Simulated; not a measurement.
# PrS2Cs, r2SCAN: a self-consistent calculation at fixed positions

Program: an electronic-structure code (development build), plane waves with its own PAW datasets. The cell is a known structure type with other elements put in, then strained and with its atoms displaced. It was generated, and needn't be a real material.

## Input

Lengths are in Å, energies in eV and positions fractional. Keys for the starting density, mixing and convergence are left out.

```yaml
crystal:
  lattice:
    - [4.193122, 0.131291, 0.084355]
    - [-1.98286, 3.70679, -0.080318]
    - [-1.91672, 1.117724, 7.054065]
  atoms:
    - { symbol: Pr, position: [0.029306, 0.997141, 0.030757] }
    - { symbol: S, position: [0.241635, 0.738076, 0.764921] }
    - { symbol: S, position: [0.805501, 0.285954, 0.230512] }
    - { symbol: Cs, position: [0.448356, 0.504262, 0.480793] }
kpoints:
  mp_grid: { grid: [5, 5, 3], shift: [0.5, 0.5, 0.5] }
magnetization:
  spin_polarized: false
scf:
  occupations: { method: gaussian, width: 0.058 }
  lower_state_search: standard
hamiltonian:
  pseudopotentials: { kind: paw }
  xc: r2scan
basis:
  ecutwfc: 500
```

## Result

- Free energy: -14451.0555 eV per cell, -3612.7639 eV per atom (its zero depends on the PAW datasets)
- Energy extrapolated to zero smearing: -14451.0464 eV per cell
- Valence electrons: 34
- k-points at the start of the run: 38
- Spin: not polarised

Electrons near each atom are the smooth valence density's integral over a sphere (radii in Å: Pr 1.40, S 1.32, Cs 1.40). The spheres may overlap, only waves up to 11 Å⁻¹ are summed, and the values aren't ionic charges.

| Atom | Electrons |
|---|---|
| Pr 1 | 10.32 |
| S 2 | 5.31 |
| S 3 | 5.51 |
| Cs 4 | 6.81 |

Long-wave Fourier components of the smooth valence density, as its integral over the cell times exp(-iG·r), in electrons:

| h k l | d, Å | Re | Im |
|---|---|---|---|
| 0 0 1 | 7.103 | 4.58 | -2.84 |
| 0 1 0 | 3.723 | 1.73 | 0.32 |
| 1 0 0 | 3.718 | 4.43 | -2.87 |
| 0 0 2 | 3.552 | 3.51 | -1.85 |
| 0 1 1 | 3.526 | 3.78 | -0.39 |
| 1 0 -1 | 3.516 | 4.24 | 1.92 |
| 1 -1 -1 | 3.491 | 1.71 | -0.87 |
| 1 -1 0 | 3.428 | 3.44 | 0.47 |
| 1 0 1 | 3.109 | 14.1 | -1.60 |
| 0 1 -1 | 3.108 | 14.5 | 0.24 |
| 1 -1 -2 | 2.903 | 12.9 | 0.76 |
| 1 -1 1 | 2.798 | 2.11 | -3.09 |
| 0 1 2 | 2.791 | 1.84 | -2.33 |
| 1 0 -2 | 2.784 | 0.48 | 1.15 |

This state isn't known to be the ground state.
